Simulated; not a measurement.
# Sr2Au2Bi2S4, PBE: a self-consistent calculation at fixed positions

Program: an electronic-structure code (development build), plane waves with its own PAW datasets. The cell is a known structure type with other elements put in, at an estimated volume. It was generated, and needn't be a real material.

## Input

Lengths are in Å, energies in eV and positions fractional. Keys for the starting density, mixing and convergence are left out.

```yaml
crystal:
  lattice:
    - [4.154738, 0.0, 0.0]
    - [0.0, 4.154738, 0.0]
    - [0.0, 0.0, 14.070496]
  atoms:
    - { symbol: Sr, position: [0.25, 0.25, 0.1025] }
    - { symbol: Sr, position: [0.75, 0.75, 0.8975] }
    - { symbol: Au, position: [0.75, 0.25, 0.0] }
    - { symbol: Au, position: [0.25, 0.75, 0.0] }
    - { symbol: Bi, position: [0.25, 0.25, 0.6286] }
    - { symbol: Bi, position: [0.75, 0.75, 0.3714] }
    - { symbol: S, position: [0.25, 0.25, 0.379] }
    - { symbol: S, position: [0.75, 0.75, 0.621] }
    - { symbol: S, position: [0.25, 0.25, 0.811] }
    - { symbol: S, position: [0.75, 0.75, 0.189] }
kpoints:
  mp_grid: { grid: [4, 4, 2], shift: [0.5, 0.5, 0.0] }
magnetization:
  spin_polarized: false
scf:
  occupations: { method: fermi_dirac }
  lower_state_search: "off"
hamiltonian:
  pseudopotentials: { kind: paw }
  xc: pbe
basis:
  ecutwfc: 420
```

## Result

- Free energy: -61788.3038 eV per cell, -6178.8304 eV per atom (its zero depends on the PAW datasets)
- Energy extrapolated to zero smearing: -61788.2795 eV per cell
- Valence electrons: 112
- k-points at the start of the run: 6
- Spin: not polarised

Electrons near each atom are the smooth valence density's integral over a sphere (radii in Å: Sr 1.40, Au 1.40, Bi 1.40, S 1.32). The spheres may overlap, only waves up to 11 Å⁻¹ are summed, and the values aren't ionic charges.

| Atom | Electrons |
|---|---|
| Sr 1 | 8.62 |
| Sr 2 | 8.62 |
| Au 3 | 18.33 |
| Au 4 | 18.33 |
| Bi 5 | 12.60 |
| Bi 6 | 12.60 |
| S 7 | 5.19 |
| S 8 | 5.19 |
| S 9 | 5.28 |
| S 10 | 5.28 |

Long-wave Fourier components of the smooth valence density, as its integral over the cell times exp(-iG·r), in electrons:

| h k l | d, Å | Re | Im |
|---|---|---|---|
| 0 0 1 | 14.070 | 28.4 | 0.00 |
| 0 0 2 | 7.035 | 31.0 | 0.00 |
| 0 0 3 | 4.690 | 40.2 | 0.00 |
| 0 1 1 | 3.985 | 8.87 | 0.00 |
| 0 1 -1 | 3.985 | -8.87 | 0.00 |
| 1 0 1 | 3.985 | 8.87 | 0.00 |
| 1 0 -1 | 3.985 | -8.87 | 0.00 |
| 0 1 2 | 3.578 | -17.6 | 0.00 |
| 0 1 -2 | 3.578 | 17.6 | 0.00 |
| 1 0 2 | 3.578 | -17.6 | 0.00 |
| 1 0 -2 | 3.578 | 17.6 | 0.00 |
| 0 0 4 | 3.518 | -6.89 | 0.00 |
| 0 1 3 | 3.110 | -5.04 | 0.00 |
| 0 1 -3 | 3.110 | 5.04 | 0.00 |

This state isn't known to be the ground state.
